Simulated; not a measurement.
# Ta8Ni4, PBE: a self-consistent calculation at fixed positions

Program: an electronic-structure code (development build), plane waves with its own PAW datasets. The cell matches entry 1522296 of the Crystallography Open Database, at 1.009 times its volume per atom.

## Input

Lengths are in Å, energies in eV and positions fractional. Keys for the starting density, mixing and convergence are left out.

```yaml
crystal:
  lattice:
    - [0.0, 0.0, 4.88659983]
    - [-6.23462736, 6.23462736, 0.0]
    - [3.11731368, 3.11731368, -2.44329991]
  atoms:
    - { symbol: Ta, position: [0.408, 0.25, 0.816] }
    - { symbol: Ta, position: [0.908, 0.75, 0.816] }
    - { symbol: Ta, position: [0.25, 0.908, 0.5] }
    - { symbol: Ta, position: [0.75, 0.408, 0.5] }
    - { symbol: Ta, position: [0.092, 0.25, 0.184] }
    - { symbol: Ta, position: [0.592, 0.75, 0.184] }
    - { symbol: Ta, position: [0.25, 0.592, 0.5] }
    - { symbol: Ta, position: [0.75, 0.092, 0.5] }
    - { symbol: Ni, position: [0.25, 0.0, 0.0], spin: 2.0 }
    - { symbol: Ni, position: [0.75, 0.5, 0.0], spin: 2.0 }
    - { symbol: Ni, position: [0.25, 0.5, 0.0], spin: 2.0 }
    - { symbol: Ni, position: [0.75, 0.0, 0.0], spin: 2.0 }
kpoints:
  mp_grid: { grid: [4, 2, 4], shift: [0.0, 0.5, 0.0] }
magnetization:
  spin_polarized: true
scf:
  occupations: { method: fermi_dirac }
hamiltonian:
  pseudopotentials: { kind: paw }
  xc: pbe
basis:
  ecutwfc: 420
```

## Result

- Free energy: -102820.0034 eV per cell, -8568.3336 eV per atom (its zero depends on the PAW datasets)
- Energy extrapolated to zero smearing: -102819.7885 eV per cell
- Valence electrons: 176
- k-points at the start of the run: 7
- Spin: collinear, with every site's spin moment under 0.01 μB

Electrons near each atom are the smooth valence density's integral over a sphere (radii in Å: Ta 1.40, Ni 1.38). The spheres may overlap, only waves up to 11 Å⁻¹ are summed, and the values aren't ionic charges.

| Atom | Electrons |
|---|---|
| Ta 1 | 11.25 |
| Ta 2 | 11.25 |
| Ta 3 | 11.25 |
| Ta 4 | 11.25 |
| Ta 5 | 11.25 |
| Ta 6 | 11.25 |
| Ta 7 | 11.25 |
| Ta 8 | 11.25 |
| Ni 9 | 18.22 |
| Ni 10 | 18.22 |
| Ni 11 | 18.22 |
| Ni 12 | 18.22 |

Long-wave Fourier components of the smooth valence density, as its integral over the cell times exp(-iG·r), in electrons:

| h k l | d, Å | Re | Im |
|---|---|---|---|
| 0 2 0 | 4.409 | 40.5 | 0.00 |
| 0 0 1 | 4.409 | 40.5 | 0.00 |
| 0 2 1 | 3.117 | 33.4 | 0.00 |
| 0 2 -1 | 3.117 | 33.4 | 0.00 |
| 2 0 -1 | 2.443 | -9.33 | 0.00 |
| 1 1 -2 | 2.422 | 29.6 | 0.00 |
| 1 3 0 | 2.422 | 29.6 | 0.00 |
| 1 3 -1 | 2.422 | -29.6 | 0.00 |
| 1 -3 0 | 2.422 | -29.6 | 0.00 |
| 1 -3 -1 | 2.422 | 29.6 | 0.00 |
| 1 -1 -2 | 2.422 | -29.6 | 0.00 |
| 1 1 1 | 2.422 | -29.6 | 0.00 |
| 1 -1 1 | 2.422 | 29.6 | 0.00 |
| 0 4 0 | 2.204 | 50.3 | 0.00 |

This state isn't known to be the ground state.
